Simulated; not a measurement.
# NdBaFe2O5, r2SCAN: a self-consistent calculation at fixed positions

Program: an electronic-structure code (development build), plane waves with its own PAW datasets. The cell is strained, with displaced atoms. It was generated, and needn't be a real material.

## Input

Lengths are in Å, energies in eV and positions fractional. Keys for the starting density, mixing and convergence are left out.

```yaml
crystal:
  lattice:
    - [3.938422, -0.017588, 0.007405]
    - [-0.017532, 3.958793, -0.005314]
    - [0.014265, -0.01027, 7.719028]
  atoms:
    - { symbol: Nd, position: [0.988888, 0.996976, 0.484314] }
    - { symbol: Ba, position: [0.079679, 0.014243, 0.025066] }
    - { symbol: Fe, position: [0.436253, 0.471326, 0.252746] }
    - { symbol: Fe, position: [0.526784, 0.501621, 0.750828] }
    - { symbol: O, position: [0.518732, 0.534613, 0.998208] }
    - { symbol: O, position: [0.464498, 0.966175, 0.29549] }
    - { symbol: O, position: [0.517974, 0.014636, 0.697845] }
    - { symbol: O, position: [0.958086, 0.530079, 0.27885] }
    - { symbol: O, position: [0.930637, 0.443994, 0.703221] }
kpoints:
  mp_grid: { grid: [5, 5, 3], shift: [0.5, 0.0, 0.0] }
magnetization:
  spin_polarized: false
scf:
  occupations: { method: gaussian, width: 0.0454 }
  lower_state_search: standard
hamiltonian:
  pseudopotentials: { kind: paw }
  xc: r2scan
basis:
  ecutwfc: 500
```

## Result

- Free energy: -25125.6340 eV per cell, -2791.7371 eV per atom (its zero depends on the PAW datasets)
- Energy extrapolated to zero smearing: -25125.6225 eV per cell
- Valence electrons: 86
- k-points at the start of the run: 38
- Spin: not polarised

Electrons near each atom are the smooth valence density's integral over a sphere (radii in Å: Nd 1.40, Ba 1.40, Fe 1.40, O 0.95). The spheres may overlap, only waves up to 11 Å⁻¹ are summed, and the values aren't ionic charges.

| Atom | Electrons |
|---|---|
| Nd 1 | 11.45 |
| Ba 2 | 7.45 |
| Fe 3 | 16.17 |
| Fe 4 | 16.72 |
| O 5 | 5.69 |
| O 6 | 5.72 |
| O 7 | 5.65 |
| O 8 | 5.70 |
| O 9 | 5.76 |

Long-wave Fourier components of the smooth valence density, as the integral over the cell of the density times exp(-iG·r), in electrons:

| h k l | d, Å | Re | Im |
|---|---|---|---|
| 0 0 1 | 7.719 | -4.48 | -2.67 |
| 0 1 0 | 3.959 | -16.4 | -1.57 |
| 1 0 0 | 3.938 | -17.1 | -1.21 |
| 0 0 2 | 3.860 | -24.7 | -0.60 |
| 0 1 -1 | 3.526 | -10.4 | 2.02 |
| 0 1 1 | 3.519 | -7.26 | -0.53 |
| 1 0 1 | 3.513 | -17.3 | -5.32 |
| 1 0 -1 | 3.503 | 1.59 | -0.01 |
| 1 -1 0 | 2.804 | 17.7 | -2.01 |
| 1 1 0 | 2.780 | 16.7 | -2.78 |
| 0 1 -2 | 2.767 | 28.0 | 2.57 |
| 1 0 2 | 2.762 | 25.2 | -0.65 |
| 0 1 2 | 2.760 | 24.2 | 2.74 |
| 1 0 -2 | 2.751 | 23.3 | 0.45 |

This state isn't known to be the ground state. Spin polarisation was switched off, and a magnetic state may lie much lower.
